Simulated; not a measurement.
# Gd2As2, PBE: a self-consistent calculation at fixed positions

Program: an electronic-structure code (development build), plane waves with its own PAW datasets. The cell matches entry 9008637 of the Crystallography Open Database, at 1.014 times its volume per atom.

## Input

Lengths are in Å, energies in eV and positions fractional. Keys for the starting density, mixing and convergence are left out.

```yaml
crystal:
  lattice:
    - [2.94056, 2.94056, 5.88112]
    - [5.88112, 2.94056, 2.94056]
    - [2.94056, 5.88112, 2.94056]
  atoms:
    - { symbol: Gd, position: [0.0, 0.0, 0.0] }
    - { symbol: Gd, position: [0.5, 0.5, 0.5] }
    - { symbol: As, position: [0.25, 0.25, 0.25] }
    - { symbol: As, position: [0.75, 0.75, 0.75] }
kpoints:
  mp_grid: { grid: [5, 5, 5], shift: [0.0, 0.0, 0.0] }
magnetization:
  spin_polarized: true
scf:
  occupations: { method: fermi_dirac }
hamiltonian:
  pseudopotentials: { kind: paw }
  xc: pbe
basis:
  ecutwfc: 420
```

## Result

- Free energy: -28382.8712 eV per cell, -7095.7178 eV per atom (its zero depends on the PAW datasets)
- Energy extrapolated to zero smearing: -28382.8625 eV per cell
- Valence electrons: 66
- k-points at the start of the run: 19
- Spin: collinear
- Total spin moment of the cell: about 14.0 μB

Electrons near each atom are the smooth valence density's integral over a sphere (radii in Å: Gd 1.40, As 1.40). The spheres may overlap, only waves up to 11 Å⁻¹ are summed, and the values aren't ionic charges. The spin moments are the program's own, from other spheres that don't overlap.

| Atom | Electrons | Spin moment, μB |
|---|---|---|
| Gd 1 | 15.70 | 6.94 |
| Gd 2 | 15.70 | 6.94 |
| As 3 | 14.23 | -0.06 |
| As 4 | 14.23 | -0.06 |

Long-wave Fourier components of the smooth valence density, as its integral over the cell times exp(-iG·r), in electrons:

| h k l | d, Å | Re | Im |
|---|---|---|---|
| 1 0 1 | 3.396 | 1.02 | 0.00 |
| 1 1 0 | 3.396 | 1.02 | 0.00 |
| 0 1 1 | 3.396 | 1.02 | 0.00 |
| 2 2 2 | 3.396 | 1.03 | 0.00 |
| 2 1 1 | 2.941 | 40.4 | 0.00 |
| 1 1 2 | 2.941 | 40.4 | 0.00 |
| 1 2 1 | 2.941 | 40.4 | 0.00 |
| 1 0 -1 | 2.079 | 28.6 | 0.00 |
| 0 1 -1 | 2.079 | 28.6 | 0.00 |
| 1 -1 0 | 2.079 | 28.6 | 0.00 |
| 3 2 3 | 2.079 | 28.6 | 0.00 |
| 3 3 2 | 2.079 | 28.6 | 0.00 |
| 2 3 3 | 2.079 | 28.6 | 0.00 |
| 3 1 2 | 1.773 | -1.77 | 0.00 |

This state isn't known to be the ground state.
